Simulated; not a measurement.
# S6PdTa2, r2SCAN: a self-consistent calculation at fixed positions

Program: an electronic-structure code (development build), plane waves with its own PAW datasets. The cell is a slab in vacuum. It was generated, and needn't be a real material.

## Input

Lengths are in Å, energies in eV and positions fractional. Keys for the starting density, mixing and convergence are left out.

```yaml
crystal:
  lattice:
    - [3.216751, 0.0, 0.0]
    - [1.636048, -8.866183, 0.0]
    - [0.0, 0.0, 20.54896457]
  atoms:
    - { symbol: S, position: [0.894407, 0.744396, 0.43463439] }
    - { symbol: S, position: [0.688856, 0.157655, 0.56149059] }
    - { symbol: Pd, position: [0.788458, 0.943022, 0.49295104] }
    - { symbol: S, position: [0.635876, 0.091733, 0.41364615] }
    - { symbol: S, position: [0.834991, 0.791202, 0.58635385] }
    - { symbol: Ta, position: [0.128915, 0.258238, 0.47585928] }
    - { symbol: Ta, position: [0.424186, 0.660419, 0.51802969] }
    - { symbol: S, position: [0.03462, 0.457102, 0.56559619] }
    - { symbol: S, position: [0.572451, 0.418166, 0.43536721] }
kpoints:
  mp_grid: { grid: [6, 2, 1], shift: [0.5, 0.5, 0.0] }
magnetization:
  spin_polarized: true
scf:
  occupations: { method: fermi_dirac }
hamiltonian:
  pseudopotentials: { kind: paw }
  xc: r2scan
efield:
  axis: 3
  dipole_correction: true
  amplitude: -0.147
basis:
  ecutwfc: 500
```

## Result

- Free energy: -32316.3075 eV per cell, -3590.7008 eV per atom (its zero depends on the PAW datasets)
- Energy extrapolated to zero smearing: -32316.2986 eV per cell
- Valence electrons: 80
- k-points at the start of the run: 6
- Spin: collinear, with every site's spin moment under 0.01 μB

Electrons near each atom are the smooth valence density's integral over a sphere (radii in Å: S 1.32, Pd 1.40, Ta 1.40). The spheres may overlap, only waves up to 11 Å⁻¹ are summed, and the values aren't ionic charges.

| Atom | Electrons |
|---|---|
| S 1 | 5.66 |
| S 2 | 5.40 |
| Pd 3 | 17.97 |
| S 4 | 5.66 |
| S 5 | 5.52 |
| Ta 6 | 11.47 |
| Ta 7 | 11.26 |
| S 8 | 5.38 |
| S 9 | 5.66 |

Long-wave Fourier components of the smooth valence density, as its integral over the cell times exp(-iG·r), in electrons:

| h k l | d, Å | Re | Im |
|---|---|---|---|
| 0 0 1 | 20.549 | -74.8 | -1.33 |
| 0 0 2 | 10.274 | 61.1 | 2.51 |
| 0 1 0 | 8.866 | 7.76 | 3.17 |
| 0 1 1 | 8.141 | -10.9 | -5.09 |
| 0 1 -1 | 8.141 | -4.14 | -1.15 |
| 0 0 3 | 6.850 | -43.2 | -3.40 |
| 0 1 2 | 6.713 | 12.8 | 6.47 |
| 0 1 -2 | 6.713 | 1.25 | -0.41 |
| 0 1 3 | 5.420 | -13.2 | -7.20 |
| 0 1 -3 | 5.420 | 0.04 | 1.11 |
| 0 0 4 | 5.137 | 26.2 | 3.98 |
| 0 1 4 | 4.445 | 12.9 | 7.50 |
| 0 1 -4 | 4.445 | 0.37 | -0.94 |
| 0 2 0 | 4.433 | -4.04 | 2.07 |

This state isn't known to be the ground state.
